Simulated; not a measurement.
# Br6In2, PBE: a self-consistent calculation at fixed positions

Program: an electronic-structure code (development build), plane waves with its own PAW datasets. The cell is a crystal's, with a point defect. It was generated, and needn't be a real material.

## Input

Lengths are in Å, energies in eV and positions fractional. Keys for the starting density, mixing and convergence are left out.

```yaml
crystal:
  lattice:
    - [6.743303, -0.021391, -0.008401]
    - [3.390386, -5.910221, -0.074577]
    - [2.197929, -0.082782, -6.290358]
  atoms:
    - { symbol: Br, position: [0.177778, 0.669931, 0.011427] }
    - { symbol: In, position: [0.838035, 0.363138, 0.01725] }
    - { symbol: Br, position: [0.209131, 0.011874, 0.772821] }
    - { symbol: Br, position: [0.806217, 0.988952, 0.221044] }
    - { symbol: Br, position: [0.888781, 0.694342, 0.74728] }
    - { symbol: Br, position: [0.431987, 0.644695, 0.209893] }
    - { symbol: In, position: [0.124792, 0.372067, 0.22136] }
    - { symbol: Br, position: [0.51741, 0.417036, 0.782645] }
kpoints:
  mp_grid: { grid: [3, 3, 3], shift: [0.5, 0.0, 0.0] }
magnetization:
  spin_polarized: false
scf:
  occupations: { method: fermi_dirac }
  lower_state_search: "off"
hamiltonian:
  pseudopotentials: { kind: paw }
  xc: pbe
basis:
  ecutwfc: 420
```

## Result

- Free energy: -27892.5405 eV per cell, -3486.5676 eV per atom (its zero depends on the PAW datasets)
- Energy extrapolated to zero smearing: -27892.5014 eV per cell
- Valence electrons: 68
- k-points at the start of the run: 14
- Spin: not polarised

Electrons near each atom are the smooth valence density's integral over a sphere (radii in Å: Br 1.40, In 1.40). The spheres may overlap, only waves up to 11 Å⁻¹ are summed, and the values aren't ionic charges.

| Atom | Electrons |
|---|---|
| Br 1 | 6.53 |
| In 2 | 11.46 |
| Br 3 | 6.10 |
| Br 4 | 6.07 |
| Br 5 | 6.04 |
| Br 6 | 6.23 |
| In 7 | 11.50 |
| Br 8 | 6.12 |

Long-wave Fourier components of the smooth valence density, as the integral over the cell of the density times exp(-iG·r), in electrons:

| h k l | d, Å | Re | Im |
|---|---|---|---|
| 0 0 1 | 6.286 | 22.9 | -6.55 |
| 0 1 0 | 5.898 | -16.2 | -4.41 |
| 1 0 0 | 5.605 | 12.7 | -1.55 |
| 1 1 0 | 5.596 | 2.92 | -3.99 |
| 1 1 1 | 4.997 | 8.45 | -1.14 |
| 1 0 1 | 4.925 | 4.31 | -2.04 |
| 0 1 1 | 4.354 | -14.9 | 0.58 |
| 0 1 -1 | 4.251 | -4.11 | -9.03 |
| 1 0 -1 | 3.700 | 8.67 | 7.15 |
| 1 1 -1 | 3.665 | 3.76 | -9.68 |
| 1 -1 0 | 3.348 | -3.89 | 5.22 |
| 1 2 0 | 3.342 | -7.36 | 6.70 |
| 2 1 1 | 3.315 | 17.9 | -0.28 |
| 1 2 1 | 3.222 | 11.4 | -1.49 |

This state isn't known to be the ground state.
